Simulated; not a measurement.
# I5Ge3Ni6, RPBE: a self-consistent calculation at fixed positions

Program: an electronic-structure code (development build), plane waves with its own PAW datasets. The cell is a known structure type with other elements put in, then strained and with its atoms displaced. It was generated, and needn't be a real material.

## Input

Lengths are in Å, energies in eV and positions fractional. Keys for the starting density, mixing and convergence are left out.

```yaml
crystal:
  lattice:
    - [-0.00164, 3.922049, -0.064831]
    - [8.439626, -1.96461, 0.079207]
    - [-0.464191, 2.132864, -10.473617]
  atoms:
    - { symbol: I, position: [0.99246, 0.004556, 0.990593] }
    - { symbol: I, position: [0.635692, 0.380762, 0.099175] }
    - { symbol: I, position: [0.381604, 0.616716, 0.871915] }
    - { symbol: I, position: [0.219136, 0.732577, 0.231943] }
    - { symbol: I, position: [0.735801, 0.269486, 0.76925] }
    - { symbol: Ge, position: [0.109741, 0.873865, 0.630146] }
    - { symbol: Ge, position: [0.848937, 0.153819, 0.381972] }
    - { symbol: Ni, position: [0.079007, 0.432068, 0.328558] }
    - { symbol: Ni, position: [0.963567, 0.571523, 0.671237] }
    - { symbol: Ge, position: [0.508146, 0.493861, 0.507024] }
    - { symbol: Ni, position: [0.687955, 0.811494, 0.461961] }
    - { symbol: Ni, position: [0.324343, 0.196879, 0.545316] }
    - { symbol: Ni, position: [0.410942, 0.050638, 0.19986] }
    - { symbol: Ni, position: [0.620397, 0.942106, 0.77568] }
kpoints:
  mp_grid: { grid: [5, 2, 2], shift: [0.5, 0.5, 0.5] }
magnetization:
  spin_polarized: false
scf:
  occupations: { method: cold, width: 0.1356 }
  lower_state_search: "off"
hamiltonian:
  pseudopotentials: { kind: paw }
  xc: rpbe
basis:
  ecutwfc: 420
```

## Result

- Free energy: -85575.9235 eV per cell, -6112.5660 eV per atom (its zero depends on the PAW datasets)
- Energy extrapolated to zero smearing: -85575.9271 eV per cell
- Valence electrons: 235
- k-points at the start of the run: 10
- Spin: not polarised

Electrons near each atom are the smooth valence density's integral over a sphere (radii in Å: I 1.40, Ge 1.40, Ni 1.38). The spheres may overlap, only waves up to 11 Å⁻¹ are summed, and the values aren't ionic charges.

| Atom | Electrons |
|---|---|
| I 1 | 15.03 |
| I 2 | 15.02 |
| I 3 | 15.00 |
| I 4 | 15.05 |
| I 5 | 15.02 |
| Ge 6 | 12.73 |
| Ge 7 | 12.65 |
| Ni 8 | 17.20 |
| Ni 9 | 17.27 |
| Ge 10 | 12.65 |
| Ni 11 | 17.08 |
| Ni 12 | 17.22 |
| Ni 13 | 17.05 |
| Ni 14 | 17.23 |

Long-wave Fourier components of the smooth valence density, as its integral over the cell times exp(-iG·r), in electrons:

| h k l | d, Å | Re | Im |
|---|---|---|---|
| 0 0 1 | 10.434 | -30.5 | 5.86 |
| 0 1 0 | 8.428 | 5.86 | -1.81 |
| 0 1 -1 | 6.723 | 22.3 | -1.27 |
| 0 1 1 | 6.402 | -2.94 | 0.10 |
| 0 0 2 | 5.217 | -15.2 | -4.28 |
| 0 1 -2 | 4.538 | 2.93 | -2.63 |
| 0 1 2 | 4.340 | -0.56 | -10.4 |
| 0 2 0 | 4.214 | 17.6 | 3.15 |
| 0 2 -1 | 3.977 | 18.8 | -4.73 |
| 0 2 1 | 3.842 | 23.6 | 0.40 |
| 1 -1 1 | 3.785 | -12.9 | 3.80 |
| 1 0 1 | 3.771 | -28.0 | -0.64 |
| 1 0 0 | 3.743 | -7.76 | 3.21 |
| 1 -1 0 | 3.727 | -18.2 | 0.02 |

This state isn't known to be the ground state.
